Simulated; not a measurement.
# HgN4H12, r2SCAN: a self-consistent calculation at fixed positions

Program: an electronic-structure code (development build), plane waves with its own PAW datasets. The system is an isolated atom, molecule or cluster in a periodic box.

## Input

Lengths are in Å, energies in eV and positions fractional. Keys for the starting density, mixing and convergence are left out.

```yaml
crystal:
  lattice:
    - [16.087923, 0.0, 0.0]
    - [0.0, 13.804554, 0.0]
    - [0.0, 0.0, 16.166613]
  atoms:
    - { symbol: Hg, position: [0.503570197, 0.481883986, 0.502832092] }
    - { symbol: "N", position: [0.386640697, 0.52725849, 0.466020563] }
    - { symbol: H, position: [0.380749933, 0.599564224, 0.464700448] }
    - { symbol: H, position: [0.369763066, 0.495879798, 0.410903315] }
    - { symbol: H, position: [0.343601684, 0.505598353, 0.505905075] }
    - { symbol: "N", position: [0.470889405, 0.492415163, 0.624723099] }
    - { symbol: H, position: [0.476328865, 0.559104895, 0.648019856] }
    - { symbol: H, position: [0.405930767, 0.473089835, 0.633802225] }
    - { symbol: H, position: [0.500234825, 0.441785736, 0.658070789] }
    - { symbol: "N", position: [0.622084298, 0.442434796, 0.542826393] }
    - { symbol: H, position: [0.656398316, 0.503816331, 0.547840415] }
    - { symbol: H, position: [0.619005672, 0.410452339, 0.595117783] }
    - { symbol: H, position: [0.65209427, 0.400435776, 0.49670931] }
    - { symbol: "N", position: [0.540411023, 0.483174098, 0.384634134] }
    - { symbol: H, position: [0.565007838, 0.544909003, 0.362644516] }
    - { symbol: H, position: [0.581459424, 0.432419681, 0.37377933] }
    - { symbol: H, position: [0.492255056, 0.462444493, 0.341929211] }
kpoints:
  mp_grid: { grid: [1, 1, 1], shift: [0.0, 0.0, 0.0] }
magnetization:
  spin_polarized: false
scf:
  occupations: { method: fermi_dirac }
  lower_state_search: "off"
hamiltonian:
  pseudopotentials: { kind: paw }
  xc: r2scan
basis:
  ecutwfc: 500
```

## Result

- Free energy: -15554.6447 eV per cell, -914.9791 eV per atom (its zero depends on the PAW datasets)
- Energy extrapolated to zero smearing: -15554.6255 eV per cell
- Valence electrons: 52
- k-points at the start of the run: 1
- Spin: not polarised

Electrons near each atom are the smooth valence density's integral over a sphere (radii in Å: Hg 1.40, N 1.02, H 0.66). The spheres may overlap, only waves up to 11 Å⁻¹ are summed, and the values aren't ionic charges.

| Atom | Electrons |
|---|---|
| Hg 1 | 19.21 |
| N 2 | 5.61 |
| H 3 | 0.98 |
| H 4 | 0.94 |
| H 5 | 1.01 |
| N 6 | 5.55 |
| H 7 | 0.99 |
| H 8 | 0.84 |
| H 9 | 0.99 |
| N 10 | 5.60 |
| H 11 | 0.96 |
| H 12 | 1.08 |
| H 13 | 0.88 |
| N 14 | 5.60 |
| H 15 | 0.98 |
| H 16 | 1.04 |
| H 17 | 0.85 |

Long-wave Fourier components of the smooth valence density, as its integral over the cell times exp(-iG·r), in electrons:

| h k l | d, Å | Re | Im |
|---|---|---|---|
| 0 0 1 | 16.167 | -45.4 | 1.01 |
| 1 0 0 | 16.088 | -45.7 | 1.18 |
| 0 1 0 | 13.805 | -49.2 | -4.89 |
| 1 0 1 | 11.404 | 39.6 | -1.91 |
| 1 0 -1 | 11.404 | 39.8 | -0.14 |
| 0 1 1 | 10.498 | 43.7 | 3.40 |
| 0 1 -1 | 10.498 | 42.3 | 5.18 |
| 1 1 0 | 10.476 | 46.4 | 3.43 |
| 1 -1 0 | 10.476 | 40.4 | -5.06 |
| 1 1 1 | 8.792 | -41.1 | -2.10 |
| 1 1 -1 | 8.792 | -40.2 | -3.93 |
| 1 -1 1 | 8.792 | -34.5 | 5.10 |
| 1 -1 -1 | 8.792 | -35.5 | 3.74 |
| 0 0 2 | 8.083 | 30.3 | -1.31 |

This state isn't known to be the ground state.
